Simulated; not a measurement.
# Ni2ZrIn, r2SCAN: a self-consistent calculation at fixed positions

Program: an electronic-structure code (development build), plane waves with its own PAW datasets. The cell is a known structure type with other elements put in, at an estimated volume. It was generated, and needn't be a real material.

## Input

Lengths are in Å, energies in eV and positions fractional. Keys for the starting density, mixing and convergence are left out.

```yaml
crystal:
  lattice:
    - [0.0, 2.964635, 2.964635]
    - [2.964635, 0.0, 2.964635]
    - [2.964635, 2.964635, 0.0]
  atoms:
    - { symbol: Ni, position: [0.25, 0.25, 0.25] }
    - { symbol: Ni, position: [0.75, 0.75, 0.75] }
    - { symbol: Zr, position: [0.0, 0.0, 0.0] }
    - { symbol: In, position: [0.5, 0.5, 0.5] }
kpoints:
  mp_grid: { grid: [5, 5, 5], shift: [0.0, 0.0, 0.0] }
magnetization:
  spin_polarized: false
scf:
  occupations: { method: fermi_dirac, width: 0.0433 }
  lower_state_search: "off"
hamiltonian:
  pseudopotentials: { kind: paw }
  xc: r2scan
basis:
  ecutwfc: 500
```

## Result

- Free energy: -21498.2335 eV per cell, -5374.5584 eV per atom (its zero depends on the PAW datasets)
- Energy extrapolated to zero smearing: -21498.2231 eV per cell
- Valence electrons: 61
- k-points at the start of the run: 10
- Spin: not polarised

Electrons near each atom are the smooth valence density's integral over a sphere (radii in Å: Ni 1.38, Zr 1.40, In 1.40). The spheres may overlap, only waves up to 11 Å⁻¹ are summed, and the values aren't ionic charges.

| Atom | Electrons |
|---|---|
| Ni 1 | 18.20 |
| Ni 2 | 18.20 |
| Zr 3 | 10.62 |
| In 4 | 12.26 |

Long-wave Fourier components of the smooth valence density, as its integral over the cell times exp(-iG·r), in electrons:

| h k l | d, Å | Re | Im |
|---|---|---|---|
| 0 0 1 | 3.423 | -1.59 | 0.00 |
| 0 1 0 | 3.423 | -1.59 | 0.00 |
| 1 0 0 | 3.423 | -1.59 | 0.00 |
| 1 1 1 | 3.423 | -1.59 | 0.00 |
| 0 1 1 | 2.965 | -13.9 | 0.00 |
| 1 0 1 | 2.965 | -13.9 | 0.00 |
| 1 1 0 | 2.965 | -13.9 | 0.00 |
| 0 1 -1 | 2.096 | 30.3 | 0.00 |
| 1 0 -1 | 2.096 | 30.3 | 0.00 |
| 1 1 2 | 2.096 | 30.3 | 0.00 |
| 1 2 1 | 2.096 | 30.3 | 0.00 |
| 1 -1 0 | 2.096 | 30.3 | 0.00 |
| 2 1 1 | 2.096 | 30.3 | 0.00 |
| 0 1 2 | 1.788 | -1.53 | 0.00 |

This state isn't known to be the ground state.
